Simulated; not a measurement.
# K2OsCl6, a composed functional: a self-consistent calculation at fixed positions

Program: an electronic-structure code (development build), plane waves with its own PAW datasets. The cell is strained, with displaced atoms. It was generated, and needn't be a real material.

## Input

Lengths are in Å, energies in eV and positions fractional. Keys for the starting density, mixing and convergence are left out.

```yaml
crystal:
  lattice:
    - [0.167417, 4.876412, 5.040858]
    - [4.863662, 0.330416, 4.877859]
    - [4.999753, 4.849505, 0.194324]
  atoms:
    - { symbol: K, position: [0.22764, 0.210896, 0.223046] }
    - { symbol: K, position: [0.712317, 0.756514, 0.792767] }
    - { symbol: Os, position: [0.019797, 0.002865, 0.966652] }
    - { symbol: Cl, position: [0.784112, 0.262949, 0.218885] }
    - { symbol: Cl, position: [0.242523, 0.679087, 0.298064] }
    - { symbol: Cl, position: [0.206362, 0.780186, 0.781709] }
    - { symbol: Cl, position: [0.75551, 0.257434, 0.742598] }
    - { symbol: Cl, position: [0.256019, 0.195729, 0.800763] }
    - { symbol: Cl, position: [0.73013, 0.787202, 0.250581] }
kpoints:
  mp_grid: { grid: [3, 4, 3], shift: [0.0, 0.0, 0.5] }
magnetization:
  spin_polarized: false
scf:
  occupations: { method: cold, width: 0.1702 }
  lower_state_search: "off"
hamiltonian:
  pseudopotentials: { kind: paw }
  xc: { exchange: { rpw86: 0.24, rpbe: 0.76 }, correlation: lda }
basis:
  ecutwfc: 420
```

## Result

- Free energy: -21266.0190 eV per cell, -2362.8910 eV per atom (its zero depends on the PAW datasets)
- Energy extrapolated to zero smearing: -21266.0086 eV per cell
- Valence electrons: 76
- k-points at the start of the run: 19
- Spin: not polarised

Electrons near each atom are the smooth valence density's integral over a sphere (radii in Å: K 1.40, Os 1.40, Cl 1.28). The spheres may overlap, only waves up to 11 Å⁻¹ are summed, and the values aren't ionic charges.

| Atom | Electrons |
|---|---|
| K 1 | 7.85 |
| K 2 | 7.83 |
| Os 3 | 15.29 |
| Cl 4 | 6.30 |
| Cl 5 | 6.22 |
| Cl 6 | 6.68 |
| Cl 7 | 6.32 |
| Cl 8 | 6.47 |
| Cl 9 | 6.26 |

Long-wave Fourier components of the smooth valence density, as the integral over the cell of the density times exp(-iG·r), in electrons:

| h k l | d, Å | Re | Im |
|---|---|---|---|
| 1 1 1 | 5.812 | 10.9 | -0.25 |
| 1 0 0 | 5.546 | 14.7 | -1.58 |
| 0 0 1 | 5.505 | 18.0 | 2.24 |
| 0 1 0 | 5.295 | 16.0 | -0.48 |
| 1 1 0 | 4.852 | 9.49 | -5.75 |
| 0 1 1 | 4.841 | 10.6 | 2.74 |
| 1 0 1 | 4.681 | 9.36 | -0.41 |
| 2 1 1 | 3.502 | 11.5 | 2.80 |
| 1 1 2 | 3.477 | 10.9 | 4.19 |
| 1 2 1 | 3.432 | 11.1 | 8.16 |
| 1 0 -1 | 3.422 | 12.4 | -1.64 |
| 1 -1 0 | 3.263 | 12.5 | 0.07 |
| 0 1 -1 | 3.250 | 14.0 | -5.51 |
| 2 2 1 | 2.999 | 12.1 | 2.33 |

This state isn't known to be the ground state.
